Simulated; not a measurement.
# S4H12, a composed functional: a self-consistent calculation at fixed positions

Program: an electronic-structure code (development build), plane waves with its own PAW datasets. The cell is a known structure type with other elements put in, at an estimated volume. It was generated, and needn't be a real material.

## Input

Lengths are in Å, energies in eV and positions fractional. Keys for the starting density, mixing and convergence are left out.

```yaml
crystal:
  lattice:
    - [6.343219, 0.0, 0.0]
    - [0.0, 6.343219, 0.0]
    - [0.0, 0.0, 6.343219]
  atoms:
    - { symbol: S, position: [0.25, 0.25, 0.25] }
    - { symbol: S, position: [0.25, 0.75, 0.75] }
    - { symbol: S, position: [0.75, 0.75, 0.25] }
    - { symbol: S, position: [0.75, 0.25, 0.75] }
    - { symbol: H, position: [0.184, 0.5, 0.0] }
    - { symbol: H, position: [0.0, 0.684, 0.5] }
    - { symbol: H, position: [0.816, 0.5, 0.0] }
    - { symbol: H, position: [0.0, 0.316, 0.5] }
    - { symbol: H, position: [0.0, 0.184, 0.5] }
    - { symbol: H, position: [0.5, 0.0, 0.684] }
    - { symbol: H, position: [0.0, 0.816, 0.5] }
    - { symbol: H, position: [0.5, 0.0, 0.316] }
    - { symbol: H, position: [0.316, 0.5, 0.0] }
    - { symbol: H, position: [0.5, 0.0, 0.184] }
    - { symbol: H, position: [0.684, 0.5, 0.0] }
    - { symbol: H, position: [0.5, 0.0, 0.816] }
kpoints:
  mp_grid: { grid: [3, 3, 3], shift: [0.5, 0.5, 0.5] }
magnetization:
  spin_polarized: false
scf:
  occupations: { method: fermi_dirac }
  lower_state_search: "off"
hamiltonian:
  pseudopotentials: { kind: paw }
  xc:
    exchange: { pbe: { weight: 1.0, kappa: 1.003, mu: 0.2615 } }
    correlation: pbesol
total_charge: -2
basis:
  ecutwfc: 420
```

## Result

- Free energy: -3842.0042 eV per cell, -240.1253 eV per atom (its zero depends on the PAW datasets)
- Energy extrapolated to zero smearing: -3841.9155 eV per cell
- Valence electrons: 38
- k-points at the start of the run: 4
- Spin: not polarised

Electrons near each atom are the smooth valence density's integral over a sphere (radii in Å: S 1.32, H 0.66). The spheres may overlap, only waves up to 11 Å⁻¹ are summed, and the values aren't ionic charges.

| Atom | Electrons |
|---|---|
| S 1 | 5.05 |
| S 2 | 5.05 |
| S 3 | 5.05 |
| S 4 | 5.05 |
| H 5 | 0.70 |
| H 6 | 0.70 |
| H 7 | 0.70 |
| H 8 | 0.70 |
| H 9 | 0.70 |
| H 10 | 0.70 |
| H 11 | 0.70 |
| H 12 | 0.70 |
| H 13 | 0.70 |
| H 14 | 0.70 |
| H 15 | 0.70 |
| H 16 | 0.70 |

Long-wave Fourier components of the smooth valence density, as its integral over the cell times exp(-iG·r), in electrons:

| h k l | d, Å | Re | Im |
|---|---|---|---|
| 0 1 1 | 4.485 | -2.89 | 0.00 |
| 0 1 -1 | 4.485 | -2.89 | 0.00 |
| 1 0 1 | 4.485 | -2.89 | 0.00 |
| 1 0 -1 | 4.485 | -2.89 | 0.00 |
| 1 1 0 | 4.485 | -2.89 | 0.00 |
| 1 -1 0 | 4.485 | -2.89 | 0.00 |
| 1 1 1 | 3.662 | 0.00 | 13.9 |
| 1 1 -1 | 3.662 | 0.00 | -13.9 |
| 1 -1 1 | 3.662 | 0.00 | -13.9 |
| 1 -1 -1 | 3.662 | 0.00 | 13.9 |
| 0 0 2 | 3.172 | -8.14 | 0.00 |
| 0 2 0 | 3.172 | -8.14 | 0.00 |
| 2 0 0 | 3.172 | -8.14 | 0.00 |
| 0 1 2 | 2.837 | -4.20 | 0.00 |

This state isn't known to be the ground state.
